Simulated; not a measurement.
# N4S4Sr2C4, r2SCAN: a self-consistent calculation at fixed positions

Program: an electronic-structure code (development build), plane waves with its own PAW datasets. The cell is strained, with displaced atoms. It was generated, and needn't be a real material.

## Input

Lengths are in Å, energies in eV and positions fractional. Keys for the starting density, mixing and convergence are left out.

```yaml
crystal:
  lattice:
    - [4.873164, 3.379711, -0.047502]
    - [4.898532, -3.417424, -0.101541]
    - [0.306882, -0.067502, -8.10159]
  atoms:
    - { symbol: "N", position: [0.715917, 0.16527, 0.443667] }
    - { symbol: "N", position: [0.83651, 0.282354, 0.048781] }
    - { symbol: "N", position: [0.277624, 0.842677, 0.552217] }
    - { symbol: "N", position: [0.161835, 0.720674, 0.950622] }
    - { symbol: S, position: [0.239837, 0.350722, 0.326813] }
    - { symbol: S, position: [0.643363, 0.761324, 0.176898] }
    - { symbol: S, position: [0.758281, 0.643505, 0.67616] }
    - { symbol: S, position: [0.349408, 0.237391, 0.824268] }
    - { symbol: Sr, position: [0.099973, 0.904475, 0.246263] }
    - { symbol: Sr, position: [0.912682, 0.099243, 0.74918] }
    - { symbol: C, position: [0.517416, 0.240272, 0.397993] }
    - { symbol: C, position: [0.756904, 0.479746, 0.102746] }
    - { symbol: C, position: [0.486686, 0.751162, 0.603597] }
    - { symbol: C, position: [0.243716, 0.522116, 0.894587] }
kpoints:
  mp_grid: { grid: [3, 3, 3], shift: [0.0, 0.5, 0.5] }
magnetization:
  spin_polarized: false
scf:
  occupations: { method: cold, width: 0.0147 }
  lower_state_search: "off"
hamiltonian:
  pseudopotentials: { kind: paw }
  xc: r2scan
basis:
  ecutwfc: 500
```

## Result

- Free energy: -13286.6342 eV per cell, -949.0453 eV per atom (its zero depends on the PAW datasets)
- Energy extrapolated to zero smearing: -13286.6342 eV per cell
- Valence electrons: 80
- k-points at the start of the run: 14
- Spin: not polarised

Electrons near each atom are the smooth valence density's integral over a sphere (radii in Å: N 1.02, S 1.32, Sr 1.40, C 1.06). The spheres may overlap, only waves up to 11 Å⁻¹ are summed, and the values aren't ionic charges.

| Atom | Electrons |
|---|---|
| N 1 | 5.35 |
| N 2 | 5.26 |
| N 3 | 5.19 |
| N 4 | 5.23 |
| S 5 | 5.64 |
| S 6 | 5.53 |
| S 7 | 5.68 |
| S 8 | 5.53 |
| Sr 9 | 7.96 |
| Sr 10 | 7.96 |
| C 11 | 4.81 |
| C 12 | 4.58 |
| C 13 | 4.57 |
| C 14 | 4.52 |

Long-wave Fourier components of the smooth valence density, as the integral over the cell of the density times exp(-iG·r), in electrons:

| h k l | d, Å | Re | Im |
|---|---|---|---|
| 0 0 1 | 8.095 | 0.09 | -0.01 |
| 0 1 0 | 5.595 | 3.98 | -0.32 |
| 1 0 0 | 5.559 | 3.96 | -0.58 |
| 1 1 0 | 4.879 | 13.0 | -1.15 |
| 0 1 1 | 4.699 | -7.80 | 0.02 |
| 1 0 1 | 4.620 | 8.44 | 0.43 |
| 1 0 -1 | 4.547 | 8.20 | -0.50 |
| 0 1 -1 | 4.512 | -8.07 | 0.59 |
| 1 1 1 | 4.280 | 0.96 | -0.08 |
| 1 1 -1 | 4.084 | -0.23 | -0.05 |
| 0 0 2 | 4.048 | -5.02 | -0.04 |
| 1 -1 0 | 3.398 | -1.92 | -0.46 |
| 0 1 2 | 3.349 | 6.95 | -0.07 |
| 1 0 2 | 3.299 | 6.11 | 0.06 |

This state isn't known to be the ground state.
